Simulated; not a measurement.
# Be8B2, PBE: a self-consistent calculation at fixed positions

Program: an electronic-structure code (development build), plane waves with its own PAW datasets. The cell matches entry 1511458 of the Crystallography Open Database, at 0.998 times its volume per atom.

## Input

Lengths are in Å, energies in eV and positions fractional. Keys for the starting density, mixing and convergence are left out.

```yaml
crystal:
  lattice:
    - [3.366526, 0.0, 0.0]
    - [0.0, 3.366526, 0.0]
    - [0.0, 0.0, 7.044822]
  atoms:
    - { symbol: Be, position: [0.0, 0.0, 0.0] }
    - { symbol: Be, position: [0.5, 0.5, 0.0] }
    - { symbol: Be, position: [0.0, 0.5, 0.481] }
    - { symbol: Be, position: [0.5, 0.0, 0.519] }
    - { symbol: B, position: [0.0, 0.5, 0.169] }
    - { symbol: B, position: [0.5, 0.0, 0.831] }
    - { symbol: Be, position: [0.0, 0.0, 0.304] }
    - { symbol: Be, position: [0.5, 0.5, 0.304] }
    - { symbol: Be, position: [0.5, 0.5, 0.696] }
    - { symbol: Be, position: [0.0, 0.0, 0.696] }
kpoints:
  mp_grid: { grid: [5, 5, 3], shift: [0.5, 0.5, 0.0] }
magnetization:
  spin_polarized: false
scf:
  occupations: { method: fermi_dirac }
  lower_state_search: "off"
hamiltonian:
  pseudopotentials: { kind: paw }
  xc: pbe
basis:
  ecutwfc: 420
```

## Result

- Free energy: -1054.0504 eV per cell, -105.4050 eV per atom (its zero depends on the PAW datasets)
- Energy extrapolated to zero smearing: -1054.0247 eV per cell
- Valence electrons: 22
- k-points at the start of the run: 12
- Spin: not polarised

Electrons near each atom are the smooth valence density's integral over a sphere (radii in Å: Be 1.31, B 1.15). The spheres may overlap, only waves up to 11 Å⁻¹ are summed, and the values aren't ionic charges.

| Atom | Electrons |
|---|---|
| Be 1 | 2.38 |
| Be 2 | 2.38 |
| Be 3 | 2.49 |
| Be 4 | 2.49 |
| B 5 | 3.15 |
| B 6 | 3.15 |
| Be 7 | 2.57 |
| Be 8 | 2.57 |
| Be 9 | 2.57 |
| Be 10 | 2.57 |

Long-wave Fourier components of the smooth valence density, as its integral over the cell times exp(-iG·r), in electrons:

| h k l | d, Å | Re | Im |
|---|---|---|---|
| 0 0 1 | 7.045 | 0.42 | 0.00 |
| 0 0 2 | 3.522 | -1.16 | 0.00 |
| 0 1 1 | 3.038 | 0.00 | 2.78 |
| 0 1 -1 | 3.038 | 0.00 | -2.78 |
| 1 0 1 | 3.038 | 0.00 | -2.78 |
| 1 0 -1 | 3.038 | 0.00 | 2.78 |
| 0 1 2 | 2.434 | 0.00 | 1.51 |
| 0 1 -2 | 2.434 | 0.00 | -1.51 |
| 1 0 2 | 2.434 | 0.00 | -1.51 |
| 1 0 -2 | 2.434 | 0.00 | 1.51 |
| 1 1 0 | 2.381 | -0.74 | 0.00 |
| 1 -1 0 | 2.381 | -0.74 | 0.00 |
| 0 0 3 | 2.348 | -1.02 | 0.00 |
| 1 1 1 | 2.255 | -0.24 | 0.00 |

This state isn't known to be the ground state.
